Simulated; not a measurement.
# W2Al2B2, ωPBEh: a self-consistent calculation at fixed positions

Program: an electronic-structure code (development build), plane waves with its own PAW datasets. The cell is strained, with displaced atoms. It was generated, and needn't be a real material.

## Input

Lengths are in Å, energies in eV and positions fractional. Keys for the starting density, mixing and convergence are left out.

```yaml
crystal:
  lattice:
    - [3.146046, 0.028469, -0.038479]
    - [1.511196, -7.042578, -0.170819]
    - [0.037282, -0.067626, -3.159278]
  atoms:
    - { symbol: W, position: [0.887267, 0.193379, 0.755597], spin: 1.0 }
    - { symbol: W, position: [0.106941, 0.829496, 0.258686], spin: 1.0 }
    - { symbol: Al, position: [0.322508, 0.395986, 0.223933], spin: 0.0 }
    - { symbol: Al, position: [0.701963, 0.606224, 0.764057], spin: 0.0 }
    - { symbol: B, position: [0.461491, 0.090723, 0.303559], spin: 0.0 }
    - { symbol: B, position: [0.534263, 0.920044, 0.706119], spin: 0.0 }
kpoints:
  mp_grid: { grid: [4, 2, 3], shift: [0, 0, 0] }
magnetization:
  spin_polarized: true
scf:
  occupations: { method: fermi_dirac, width: 0.113 }
hamiltonian:
  pseudopotentials: { kind: paw }
  xc: wpbeh
basis:
  ecutwfc: 420
```

## Result

The hybrid ran on the mesh above. Its free energy and density were then corrected to a 6×3×6 mesh, by adding the change that a PBE run showed between the two meshes.

- Free energy: -22141.6964 eV per cell, -3690.2827 eV per atom (its zero depends on the PAW datasets)
- Valence electrons: 40
- k-points at the start of the run: 14
- Spin: collinear, with every site's spin moment under 0.01 μB

Electrons near each atom are the smooth valence density's integral over a sphere (radii in Å: W 1.40, Al 1.40, B 1.15). The spheres may overlap, only waves up to 11 Å⁻¹ are summed, and the values aren't ionic charges.

| Atom | Electrons |
|---|---|
| W 1 | 12.76 |
| W 2 | 12.74 |
| Al 3 | 2.73 |
| Al 4 | 2.59 |
| B 5 | 3.33 |
| B 6 | 3.33 |

Long-wave Fourier components of the smooth valence density, as its integral over the cell times exp(-iG·r), in electrons:

| h k l | d, Å | Re | Im |
|---|---|---|---|
| 0 1 0 | 7.051 | 11.0 | -0.87 |
| 0 2 0 | 3.526 | -9.23 | 1.54 |
| 0 0 1 | 3.156 | -0.94 | 0.04 |
| 1 0 0 | 3.082 | 8.37 | 0.21 |
| 1 1 0 | 3.058 | 10.5 | -0.64 |
| 0 1 1 | 2.929 | 10.1 | -1.43 |
| 0 1 -1 | 2.836 | -11.5 | 0.31 |
| 1 -1 0 | 2.637 | -4.44 | -0.43 |
| 1 2 0 | 2.592 | -1.34 | 0.06 |
| 0 2 1 | 2.404 | 6.42 | -1.36 |
| 0 3 0 | 2.350 | -9.65 | 2.13 |
| 0 2 -1 | 2.303 | -6.29 | 0.70 |
| 1 1 1 | 2.234 | 4.98 | -0.43 |
| 1 0 1 | 2.221 | -5.89 | 0.18 |

This state isn't known to be the ground state.
